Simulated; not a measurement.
# NiSnF6, r2SCAN: a self-consistent calculation at fixed positions

Program: an electronic-structure code (development build), plane waves with its own PAW datasets. The cell is strained, with displaced atoms. It was generated, and needn't be a real material.

## Input

Lengths are in Å, energies in eV and positions fractional. Keys for the starting density, mixing and convergence are left out.

```yaml
crystal:
  lattice:
    - [2.595586, 4.544368, -0.016407]
    - [-2.650916, 4.576313, -0.002499]
    - [-2.644857, 1.526363, 4.645098]
  atoms:
    - { symbol: Ni, position: [0.511222, 0.97676, 0.492523], spin: 2.0 }
    - { symbol: Sn, position: [0.004027, 0.996565, 0.014312] }
    - { symbol: F, position: [0.425999, 0.546846, 0.254459] }
    - { symbol: F, position: [0.028905, 0.176678, 0.244722] }
    - { symbol: F, position: [0.798994, 0.787772, 0.273992] }
    - { symbol: F, position: [0.554722, 0.452121, 0.733306] }
    - { symbol: F, position: [0.988641, 0.826861, 0.744047] }
    - { symbol: F, position: [0.179208, 0.235424, 0.746401] }
kpoints:
  mp_grid: { grid: [4, 5, 4], shift: [0.0, 0.0, 0.0] }
magnetization:
  spin_polarized: true
  magnetic_field: -5.96
scf:
  occupations: { method: tetrahedron }
hamiltonian:
  pseudopotentials: { kind: paw }
  xc: r2scan
basis:
  ecutwfc: 500
```

## Result

- Free energy: -16742.7236 eV per cell, -2092.8404 eV per atom (its zero depends on the PAW datasets)
- Valence electrons: 74
- k-points at the start of the run: 42
- Spin: collinear
- Total spin moment of the cell: about -2.0 μB

Electrons near each atom are the smooth valence density's integral over a sphere (radii in Å: Ni 1.38, Sn 1.40, F 0.96). The spheres may overlap, only waves up to 11 Å⁻¹ are summed, and the values aren't ionic charges. The spin moments are the program's own, from other spheres that don't overlap.

| Atom | Electrons | Spin moment, μB |
|---|---|---|
| Ni 1 | 16.46 | -1.76 |
| Sn 2 | 12.49 | 0.00 |
| F 3 | 6.71 | -0.02 |
| F 4 | 6.72 | -0.03 |
| F 5 | 6.72 | -0.04 |
| F 6 | 6.67 | -0.04 |
| F 7 | 6.67 | -0.03 |
| F 8 | 6.71 | -0.02 |

Long-wave Fourier components of the smooth valence density, as the integral over the cell of the density times exp(-iG·r), in electrons:

| h k l | d, Å | Re | Im |
|---|---|---|---|
| 0 0 1 | 4.641 | -6.97 | -1.54 |
| 0 1 1 | 4.347 | 0.58 | -5.34 |
| 1 1 0 | 4.339 | 1.01 | -0.62 |
| 1 0 0 | 4.294 | 0.52 | -0.28 |
| 0 1 0 | 3.817 | 19.6 | 2.06 |
| 1 1 1 | 3.807 | 19.8 | 0.83 |
| 1 0 -1 | 3.805 | 19.2 | -2.73 |
| 0 1 2 | 2.773 | 21.2 | 3.06 |
| 1 1 -1 | 2.772 | 23.7 | -0.30 |
| 1 0 1 | 2.750 | 24.7 | -1.45 |
| 1 2 1 | 2.644 | 7.40 | 4.42 |
| 1 -1 -1 | 2.623 | 5.08 | -2.18 |
| 2 1 0 | 2.616 | 5.07 | -2.03 |
| 1 0 -2 | 2.379 | -8.35 | 3.61 |

This state isn't known to be the ground state.
